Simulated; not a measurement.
# N2F6H6Ge2, a composed functional: a self-consistent calculation at fixed positions

Program: an electronic-structure code (development build), plane waves with its own PAW datasets. The cell is a known structure type with other elements put in, at an estimated volume. It was generated, and needn't be a real material.

## Input

Lengths are in Å, energies in eV and positions fractional. Keys for the starting density, mixing and convergence are left out.

```yaml
crystal:
  lattice:
    - [-5.498233, 0.0, 0.0]
    - [0.0, -5.498233, 0.0]
    - [0.0, 2.749116, 4.980312]
  atoms:
    - { symbol: "N", position: [0.769, 0.34, 0.18] }
    - { symbol: "N", position: [0.231, 0.84, 0.18] }
    - { symbol: F, position: [0.7237, 0.958, 0.416] }
    - { symbol: F, position: [0.2763, 0.458, 0.416] }
    - { symbol: F, position: [0.5, 0.4076, 0.8152] }
    - { symbol: F, position: [0.5, 0.9076, 0.8152] }
    - { symbol: H, position: [0.717293, 0.545503, 0.270156] }
    - { symbol: H, position: [0.282707, 0.724653, 0.270156] }
    - { symbol: H, position: [0.282707, 0.045503, 0.270156] }
    - { symbol: H, position: [0.717293, 0.224653, 0.270156] }
    - { symbol: Ge, position: [0.7495, 0.1532, 0.8064] }
    - { symbol: Ge, position: [0.2505, 0.6532, 0.8064] }
    - { symbol: H, position: [0.935, 0.367, 0.234] }
    - { symbol: H, position: [0.065, 0.867, 0.234] }
    - { symbol: F, position: [0.0, 0.3878, 0.7756] }
    - { symbol: F, position: [0.0, 0.8878, 0.7756] }
kpoints:
  mp_grid: { grid: [4, 4, 4], shift: [0.0, 0.0, 0.5] }
magnetization:
  spin_polarized: false
scf:
  occupations: { method: fermi_dirac }
  lower_state_search: "off"
hamiltonian:
  pseudopotentials: { kind: paw }
  xc:
    exchange: { pbe: { weight: 1.0, kappa: 0.518, mu: 0.1797 } }
    correlation: pbe
total_charge: -1
basis:
  ecutwfc: 420
```

## Result

- Free energy: -14212.7547 eV per cell, -888.2972 eV per atom (its zero depends on the PAW datasets)
- Energy extrapolated to zero smearing: -14212.7328 eV per cell
- Valence electrons: 87
- k-points at the start of the run: 18
- Spin: not polarised

Electrons near each atom are the smooth valence density's integral over a sphere (radii in Å: N 1.02, F 0.96, H 0.66, Ge 1.40). The spheres may overlap, only waves up to 11 Å⁻¹ are summed, and the values aren't ionic charges.

| Atom | Electrons |
|---|---|
| N 1 | 5.69 |
| N 2 | 5.69 |
| F 3 | 6.72 |
| F 4 | 6.72 |
| F 5 | 6.78 |
| F 6 | 6.78 |
| H 7 | 0.92 |
| H 8 | 0.92 |
| H 9 | 0.92 |
| H 10 | 0.92 |
| Ge 11 | 14.09 |
| Ge 12 | 14.09 |
| H 13 | 1.10 |
| H 14 | 1.10 |
| F 15 | 6.77 |
| F 16 | 6.77 |

Long-wave Fourier components of the smooth valence density, as its integral over the cell times exp(-iG·r), in electrons:

| h k l | d, Å | Re | Im |
|---|---|---|---|
| 1 0 0 | 5.498 | -0.40 | 0.00 |
| 0 0 1 | 4.980 | 7.60 | 27.8 |
| 1 0 1 | 3.691 | -0.59 | 0.29 |
| 1 0 -1 | 3.691 | -0.59 | -0.29 |
| 1 1 0 | 3.622 | 22.0 | 17.9 |
| 1 1 -1 | 3.622 | 22.0 | -17.9 |
| 1 -1 0 | 3.622 | -22.0 | 17.9 |
| 1 -1 1 | 3.622 | -22.0 | -17.9 |
| 2 0 0 | 2.749 | -14.9 | 0.00 |
| 0 2 -1 | 2.749 | -14.8 | 0.00 |
| 1 1 1 | 2.525 | 0.80 | 3.14 |
| 1 1 -2 | 2.525 | 0.80 | -3.14 |
| 1 -1 2 | 2.525 | -0.80 | -3.14 |
| 1 -1 -1 | 2.525 | -0.80 | 3.14 |

This state isn't known to be the ground state.
